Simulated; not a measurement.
# La2O6Mn2, r2SCAN +U: a self-consistent calculation at fixed positions

Program: an electronic-structure code (development build), plane waves with its own PAW datasets. The cell matches entry 1542145 of the Crystallography Open Database, at 1.016 times its volume per atom.

## Input

Lengths are in Å, energies in eV and positions fractional. Keys for the starting density, mixing and convergence are left out.

```yaml
crystal:
  lattice:
    - [3.89997525, 3.89997525, 0.0]
    - [3.89997525, -3.89997525, 0.0]
    - [0.0, 0.0, 3.89997525]
  atoms:
    - { symbol: La, position: [0.0, 0.0, 0.0] }
    - { symbol: La, position: [0.5, 0.5, 0.0] }
    - { symbol: O, position: [0.0, 0.5, 0.0] }
    - { symbol: O, position: [0.5, 0.0, 0.0] }
    - { symbol: O, position: [0.25, 0.75, 0.5] }
    - { symbol: O, position: [0.75, 0.25, 0.5] }
    - { symbol: O, position: [0.25, 0.25, 0.5] }
    - { symbol: O, position: [0.75, 0.75, 0.5] }
    - { symbol: Mn, position: [0.0, 0.5, 0.5], spin: 4.5 }
    - { symbol: Mn, position: [0.5, 0.0, 0.5], spin: -4.5 }
kpoints:
  mp_grid: { grid: [3, 3, 5], shift: [0.5, 0.5, 0.5] }
magnetization:
  spin_polarized: true
scf:
  occupations: { method: cold, width: 0.1557 }
hamiltonian:
  pseudopotentials: { kind: paw }
  xc: r2scan
  hubbard:
    projectors: all-electron-ortho-atomic
    sites: [{ species: Mn, l: d, u_eff: 3.42 }]
basis:
  ecutwfc: 500
```

## Result

- Free energy: -23759.7796 eV per cell, -2375.9780 eV per atom (its zero depends on the PAW datasets)
- Energy extrapolated to zero smearing: -23759.7781 eV per cell
- Valence electrons: 88
- k-points at the start of the run: 9
- Spin: collinear
- Total spin moment of the cell: about -8.0 μB

Electrons near each atom are the smooth valence density's integral over a sphere (radii in Å: La 1.40, O 0.95, Mn 1.40). The spheres may overlap, only waves up to 11 Å⁻¹ are summed, and the values aren't ionic charges. The spin moments are the program's own, from other spheres that don't overlap.

| Atom | Electrons | Spin moment, μB |
|---|---|---|
| La 1 | 8.05 | -0.01 |
| La 2 | 8.05 | -0.01 |
| O 3 | 5.77 | 0.03 |
| O 4 | 5.77 | 0.03 |
| O 5 | 5.77 | 0.03 |
| O 6 | 5.77 | 0.03 |
| O 7 | 5.77 | 0.03 |
| O 8 | 5.77 | 0.03 |
| Mn 9 | 15.43 | -3.52 |
| Mn 10 | 15.43 | -3.52 |

Long-wave Fourier components of the smooth valence density, as its integral over the cell times exp(-iG·r), in electrons:

| h k l | d, Å | Re | Im |
|---|---|---|---|
| 1 1 0 | 3.900 | -22.3 | 0.00 |
| 0 0 1 | 3.900 | -22.3 | 0.00 |
| 1 -1 0 | 3.900 | -22.3 | 0.00 |
| 2 0 0 | 2.758 | 17.7 | 0.00 |
| 0 2 0 | 2.758 | 17.7 | 0.00 |
| 1 1 1 | 2.758 | 17.7 | 0.00 |
| 1 1 -1 | 2.758 | 17.7 | 0.00 |
| 1 -1 1 | 2.758 | 17.7 | 0.00 |
| 1 -1 -1 | 2.758 | 17.7 | 0.00 |
| 0 2 1 | 2.252 | 8.79 | 0.00 |
| 0 2 -1 | 2.252 | 8.79 | 0.00 |
| 2 0 1 | 2.252 | 8.79 | 0.00 |
| 2 0 -1 | 2.252 | 8.79 | 0.00 |
| 2 2 0 | 1.950 | 34.8 | 0.00 |

This state isn't known to be the ground state.
